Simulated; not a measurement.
# NBH3Br, r2SCAN: a self-consistent calculation at fixed positions

Program: an electronic-structure code (development build), plane waves with its own PAW datasets. The system is an isolated atom, molecule or cluster in a periodic box.

## Input

Lengths are in Å, energies in eV and positions fractional. Keys for the starting density, mixing and convergence are left out.

```yaml
crystal:
  lattice:
    - [12.50625, 0.0, 0.0]
    - [0.0, 12.568637, 0.0]
    - [0.0, 0.0, 12.070859]
  atoms:
    - { symbol: "N", position: [0.444794363, 0.555503811, 0.571325165] }
    - { symbol: B, position: [0.531887278, 0.499449665, 0.502138135] }
    - { symbol: H, position: [0.381831768, 0.579768865, 0.524116423] }
    - { symbol: H, position: [0.478171445, 0.62006352, 0.604395716] }
    - { symbol: H, position: [0.618168232, 0.519780527, 0.512388332] }
    - { symbol: Br, position: [0.481846613, 0.37993648, 0.395604284] }
kpoints:
  mp_grid: { grid: [1, 1, 1], shift: [0.0, 0.0, 0.0] }
magnetization:
  spin_polarized: false
scf:
  occupations: { method: fixed }
  lower_state_search: "off"
hamiltonian:
  pseudopotentials: { kind: paw }
  xc: r2scan
basis:
  ecutwfc: 500
```

## Result

- Free energy: -3383.7158 eV per cell, -563.9526 eV per atom (its zero depends on the PAW datasets)
- Valence electrons: 18
- k-points at the start of the run: 1
- Spin: not polarised

Electrons near each atom are the smooth valence density's integral over a sphere (radii in Å: N 1.02, B 1.15, H 0.66, Br 1.40). The spheres may overlap, only waves up to 11 Å⁻¹ are summed, and the values aren't ionic charges.

| Atom | Electrons |
|---|---|
| N 1 | 5.39 |
| B 2 | 3.19 |
| H 3 | 0.95 |
| H 4 | 1.00 |
| H 5 | 0.86 |
| Br 6 | 6.10 |

Long-wave Fourier components of the smooth valence density, as its integral over the cell times exp(-iG·r), in electrons:

| h k l | d, Å | Re | Im |
|---|---|---|---|
| 0 1 0 | 12.569 | -14.8 | -1.86 |
| 1 0 0 | 12.506 | -16.4 | -2.00 |
| 0 0 1 | 12.071 | -15.1 | -1.14 |
| 1 1 0 | 8.865 | 13.8 | 3.43 |
| 1 -1 0 | 8.865 | 13.1 | -0.31 |
| 0 1 1 | 8.706 | 8.83 | 1.27 |
| 0 1 -1 | 8.706 | 16.4 | 0.83 |
| 1 0 1 | 8.685 | 14.2 | 2.73 |
| 1 0 -1 | 8.685 | 13.3 | 0.41 |
| 1 1 1 | 7.145 | -8.69 | -2.03 |
| 1 1 -1 | 7.145 | -14.8 | -2.62 |
| 1 -1 1 | 7.145 | -15.1 | -1.00 |
| 1 -1 -1 | 7.145 | -7.04 | 0.78 |
| 0 2 0 | 6.284 | 7.80 | 1.15 |

This state isn't known to be the ground state.
